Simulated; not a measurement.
# CoI2, PBE: a self-consistent calculation at fixed positions

Program: an electronic-structure code (development build), plane waves with its own PAW datasets. The system is an isolated atom, molecule or cluster in a periodic box.

## Input

Lengths are in Å, energies in eV and positions fractional. Keys for the starting density, mixing and convergence are left out.

```yaml
crystal:
  lattice:
    - [13.580282, 0.0, 0.0]
    - [0.0, 13.580282, 0.0]
    - [0.0, 0.0, 13.580282]
  atoms:
    - { symbol: Co, position: [0.5, 0.5, 0.5], spin: 3 }
    - { symbol: I, position: [0.5, 0.5, 0.68892232] }
    - { symbol: I, position: [0.5, 0.5, 0.31107768] }
kpoints:
  mp_grid: { grid: [1, 1, 1], shift: [0.0, 0.0, 0.0] }
magnetization:
  spin_polarized: true
scf:
  occupations: { method: fermi_dirac }
hamiltonian:
  pseudopotentials: { kind: paw }
  xc: pbe
basis:
  ecutwfc: 420
```

## Result

- Free energy: -20150.5176 eV per cell, -6716.8392 eV per atom (its zero depends on the PAW datasets)
- Energy extrapolated to zero smearing: -20150.4977 eV per cell
- Valence electrons: 51
- k-points at the start of the run: 1
- Spin: collinear
- Total spin moment of the cell: about 3.0 μB

Electrons near each atom are the smooth valence density's integral over a sphere (radii in Å: Co 1.39, I 1.40). The spheres may overlap, only waves up to 11 Å⁻¹ are summed, and the values aren't ionic charges. The spin moments are the program's own, from other spheres that don't overlap.

| Atom | Electrons | Spin moment, μB |
|---|---|---|
| Co 1 | 15.88 | 2.42 |
| I 2 | 15.05 | 0.12 |
| I 3 | 15.05 | 0.12 |

Long-wave Fourier components of the smooth valence density, as its integral over the cell times exp(-iG·r), in electrons:

| h k l | d, Å | Re | Im |
|---|---|---|---|
| 0 0 1 | 13.580 | -28.9 | 0.00 |
| 0 1 0 | 13.580 | -49.6 | 0.00 |
| 1 0 0 | 13.580 | -49.6 | 0.00 |
| 0 1 1 | 9.603 | 28.3 | 0.00 |
| 0 1 -1 | 9.603 | 28.3 | 0.00 |
| 1 0 1 | 9.603 | 28.3 | 0.00 |
| 1 0 -1 | 9.603 | 28.3 | 0.00 |
| 1 1 0 | 9.603 | 48.3 | 0.00 |
| 1 -1 0 | 9.603 | 48.3 | 0.00 |
| 1 1 1 | 7.841 | -27.7 | 0.00 |
| 1 1 -1 | 7.841 | -27.7 | 0.00 |
| 1 -1 1 | 7.841 | -27.7 | 0.00 |
| 1 -1 -1 | 7.841 | -27.7 | 0.00 |
| 0 0 2 | 6.790 | -6.21 | 0.00 |

This state isn't known to be the ground state.
